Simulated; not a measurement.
# Nb2Sb2, PBE: a self-consistent calculation at fixed positions

Program: an electronic-structure code (development build), plane waves with its own PAW datasets. The cell is a known structure type with other elements put in, at an estimated volume. It was generated, and needn't be a real material.

## Input

Lengths are in Å, energies in eV and positions fractional. Keys for the starting density, mixing and convergence are left out.

```yaml
crystal:
  lattice:
    - [0.0, 3.674204, 0.0]
    - [3.674204, 0.0, 0.0]
    - [1.837102, 1.837102, -6.287586]
  atoms:
    - { symbol: Nb, position: [0.0, 0.0, 0.0], spin: 1, spin_axis: [-0.21175, 0.36144, 0.90803] }
    - { symbol: Nb, position: [0.75, 0.25, 0.5], spin: 1, spin_axis: [0.42067, 0.58745, -0.69134] }
    - { symbol: Sb, position: [0.5, 0.5, 0.0] }
    - { symbol: Sb, position: [0.25, 0.75, 0.5] }
kpoints:
  mp_grid: { grid: [5, 5, 3], shift: [0.0, 0.0, 0.0] }
magnetization:
  noncollinear: true
  spin_orbit: false
scf:
  occupations: { method: gaussian, width: 0.0314 }
hamiltonian:
  pseudopotentials: { kind: paw }
  xc: pbe
basis:
  ecutwfc: 420
```

## Result

- Free energy: -22071.1576 eV per cell, -5517.7894 eV per atom (its zero depends on the PAW datasets)
- Energy extrapolated to zero smearing: -22071.1570 eV per cell
- Valence electrons: 56
- k-points at the start of the run: 24
- Spin: spinor wavefunctions, with every site's spin moment under 0.01 μB

Electrons near each atom are the smooth valence density's integral over a sphere (radii in Å: Nb 1.40, Sb 1.40). The spheres may overlap, only waves up to 11 Å⁻¹ are summed, and the values aren't ionic charges.

| Atom | Electrons |
|---|---|
| Nb 1 | 11.52 |
| Nb 2 | 11.52 |
| Sb 3 | 13.48 |
| Sb 4 | 13.48 |

Long-wave Fourier components of the smooth valence density, as its integral over the cell times exp(-iG·r), in electrons:

| h k l | d, Å | Re | Im |
|---|---|---|---|
| 0 1 0 | 3.527 | -2.02 | 2.02 |
| 0 1 1 | 3.527 | -2.02 | -2.02 |
| 1 0 0 | 3.527 | -2.02 | -2.02 |
| 1 0 1 | 3.527 | -2.02 | 2.02 |
| 0 0 2 | 3.144 | 32.7 | 0.00 |
| 0 1 2 | 2.763 | -2.13 | 2.13 |
| 0 1 -1 | 2.763 | -2.14 | -2.14 |
| 1 0 2 | 2.763 | -2.13 | -2.13 |
| 1 0 -1 | 2.763 | -2.14 | 2.14 |
| 1 1 0 | 2.401 | 24.4 | 0.00 |
| 1 1 2 | 2.401 | 24.4 | 0.00 |
| 1 -1 1 | 2.401 | 24.4 | 0.00 |
| 1 -1 -1 | 2.401 | 24.4 | 0.00 |
| 0 1 3 | 2.075 | -2.17 | -2.17 |

This state isn't known to be the ground state.
